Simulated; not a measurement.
# Ni2Mn2O4, r2SCAN +U: a self-consistent calculation at fixed positions

Program: an electronic-structure code (development build), plane waves with its own PAW datasets. The cell is a known structure type with other elements put in, at an estimated volume. It was generated, and needn't be a real material.

## Input

Lengths are in Å, energies in eV and positions fractional. Keys for the starting density, mixing and convergence are left out.

```yaml
crystal:
  lattice:
    - [2.72230805, 1.419735, 0.0]
    - [4.18606302, -1.419736, -5.61942526]
    - [1.46375497, 2.83947099, -5.61942526]
  atoms:
    - { symbol: Ni, position: [0.0, 0.0, 0.5] }
    - { symbol: Ni, position: [0.5, 0.5, 0.0] }
    - { symbol: Mn, position: [0.0, 0.0, 0.0] }
    - { symbol: Mn, position: [0.5, 0.5, 0.5] }
    - { symbol: O, position: [0.1955, 0.6365, 0.2205] }
    - { symbol: O, position: [0.6955, 0.1365, 0.7205] }
    - { symbol: O, position: [0.3045, 0.8635, 0.2795] }
    - { symbol: O, position: [0.8045, 0.3635, 0.7795] }
kpoints:
  mp_grid: { grid: [7, 4, 4], shift: [0.0, 0.5, 0.5] }
magnetization:
  spin_polarized: true
scf:
  occupations: { method: fermi_dirac }
hamiltonian:
  pseudopotentials: { kind: paw }
  xc: r2scan
  hubbard:
    projectors: all-electron-ortho-atomic
    sites:
      - { species: Mn, l: d, u_eff: 3.27 }
      - { species: Ni, l: d, u_eff: 2.08 }
basis:
  ecutwfc: 500
```

## Result

- Free energy: -21766.3358 eV per cell, -2720.7920 eV per atom (its zero depends on the PAW datasets)
- Energy extrapolated to zero smearing: -21766.3072 eV per cell
- Valence electrons: 90
- k-points at the start of the run: 56 (the crystal's symmetry wasn't imposed)
- Spin: collinear
- Total spin moment of the cell: about 1.9 μB

Electrons near each atom are the smooth valence density's integral over a sphere (radii in Å: Ni 1.38, Mn 1.40, O 0.95). The spheres may overlap, only waves up to 11 Å⁻¹ are summed, and the values aren't ionic charges. The spin moments are the program's own, from other spheres that don't overlap.

| Atom | Electrons | Spin moment, μB |
|---|---|---|
| Ni 1 | 17.30 | 1.18 |
| Ni 2 | 17.38 | 0.96 |
| Mn 3 | 16.56 | -3.03 |
| Mn 4 | 16.56 | 3.04 |
| O 5 | 5.94 | 0.01 |
| O 6 | 5.94 | -0.04 |
| O 7 | 5.94 | -0.04 |
| O 8 | 5.94 | 0.01 |

Long-wave Fourier components of the smooth valence density, as its integral over the cell times exp(-iG·r), in electrons:

| h k l | d, Å | Re | Im |
|---|---|---|---|
| 0 1 1 | 5.619 | 7.40 | 0.00 |
| 0 1 0 | 4.785 | -0.07 | 0.00 |
| 0 0 1 | 4.377 | 0.06 | 0.00 |
| 0 2 1 | 3.186 | 0.06 | 0.00 |
| 1 1 1 | 3.054 | 0.05 | 0.00 |
| 0 1 2 | 2.839 | -0.08 | 0.00 |
| 0 2 2 | 2.810 | 42.1 | 0.00 |
| 1 0 0 | 2.745 | -0.05 | 0.00 |
| 1 2 1 | 2.656 | -12.7 | 0.00 |
| 1 1 0 | 2.634 | 52.3 | 0.00 |
| 1 2 2 | 2.626 | -0.04 | 0.00 |
| 0 1 -1 | 2.500 | -20.0 | 0.00 |
| 1 0 1 | 2.500 | -20.0 | 0.00 |
| 0 2 0 | 2.393 | 39.4 | 0.00 |

This state isn't known to be the ground state.
